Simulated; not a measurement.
# Mn6Ge6Zr, PBE: a self-consistent calculation at fixed positions

Program: an electronic-structure code (development build), plane waves with its own PAW datasets. The cell is strained, with displaced atoms. It was generated, and needn't be a real material.

## Input

Lengths are in Å, energies in eV and positions fractional. Keys for the starting density, mixing and convergence are left out.

```yaml
crystal:
  lattice:
    - [2.492932, 4.432848, -0.04868]
    - [-2.547885, 4.464575, 0.008751]
    - [-0.090515, -0.036333, 8.136889]
  atoms:
    - { symbol: Mn, position: [0.465671, 0.539894, 0.234179] }
    - { symbol: Mn, position: [0.504055, 0.98996, 0.24588] }
    - { symbol: Mn, position: [0.947178, 0.547723, 0.277455] }
    - { symbol: Mn, position: [0.984191, 0.528507, 0.736834] }
    - { symbol: Mn, position: [0.505711, 0.01729, 0.768341] }
    - { symbol: Mn, position: [0.480836, 0.531322, 0.756702] }
    - { symbol: Ge, position: [0.382141, 0.320565, 0.514636] }
    - { symbol: Ge, position: [0.62383, 0.667919, 0.507026] }
    - { symbol: Zr, position: [0.087823, 0.96052, 0.495007] }
    - { symbol: Ge, position: [0.012812, 0.003573, 0.187571] }
    - { symbol: Ge, position: [0.003476, 0.022904, 0.823621] }
    - { symbol: Ge, position: [0.346048, 0.287371, 0.997627] }
    - { symbol: Ge, position: [0.658036, 0.649399, 0.993087] }
kpoints:
  mp_grid: { grid: [4, 4, 3], shift: [0.5, 0.5, 0.5] }
magnetization:
  spin_polarized: false
scf:
  occupations: { method: fermi_dirac }
  lower_state_search: "off"
hamiltonian:
  pseudopotentials: { kind: paw }
  xc: pbe
basis:
  ecutwfc: 420
```

## Result

- Free energy: -53346.1584 eV per cell, -4103.5506 eV per atom (its zero depends on the PAW datasets)
- Energy extrapolated to zero smearing: -53345.8231 eV per cell
- Valence electrons: 186
- k-points at the start of the run: 24
- Spin: not polarised

Electrons near each atom are the smooth valence density's integral over a sphere (radii in Å: Mn 1.40, Ge 1.40, Zr 1.40). The spheres may overlap, only waves up to 11 Å⁻¹ are summed, and the values aren't ionic charges.

| Atom | Electrons |
|---|---|
| Mn 1 | 15.01 |
| Mn 2 | 15.06 |
| Mn 3 | 14.88 |
| Mn 4 | 14.91 |
| Mn 5 | 15.16 |
| Mn 6 | 15.12 |
| Ge 7 | 13.31 |
| Ge 8 | 13.65 |
| Zr 9 | 10.35 |
| Ge 10 | 13.25 |
| Ge 11 | 13.13 |
| Ge 12 | 13.25 |
| Ge 13 | 13.30 |

Long-wave Fourier components of the smooth valence density, as the integral over the cell of the density times exp(-iG·r), in electrons:

| h k l | d, Å | Re | Im |
|---|---|---|---|
| 0 0 1 | 8.135 | 0.62 | 1.97 |
| 1 1 0 | 4.448 | -12.2 | -7.46 |
| 0 1 0 | 4.409 | -12.8 | 8.91 |
| 1 0 0 | 4.361 | -24.8 | -3.24 |
| 0 0 2 | 4.067 | -33.7 | 2.70 |
| 1 1 -1 | 3.918 | 2.28 | 0.52 |
| 0 1 1 | 3.901 | 11.3 | -7.18 |
| 1 1 1 | 3.888 | -3.07 | -2.01 |
| 1 0 -1 | 3.883 | -0.78 | 3.83 |
| 0 1 -1 | 3.852 | 0.17 | -2.27 |
| 1 0 1 | 3.806 | 0.80 | 0.97 |
| 1 1 -2 | 3.016 | -4.09 | 0.89 |
| 0 1 2 | 3.013 | -4.98 | -5.13 |
| 1 0 -2 | 3.011 | -8.17 | -6.91 |

This state isn't known to be the ground state. Spin polarisation was switched off, and a magnetic state may lie much lower.
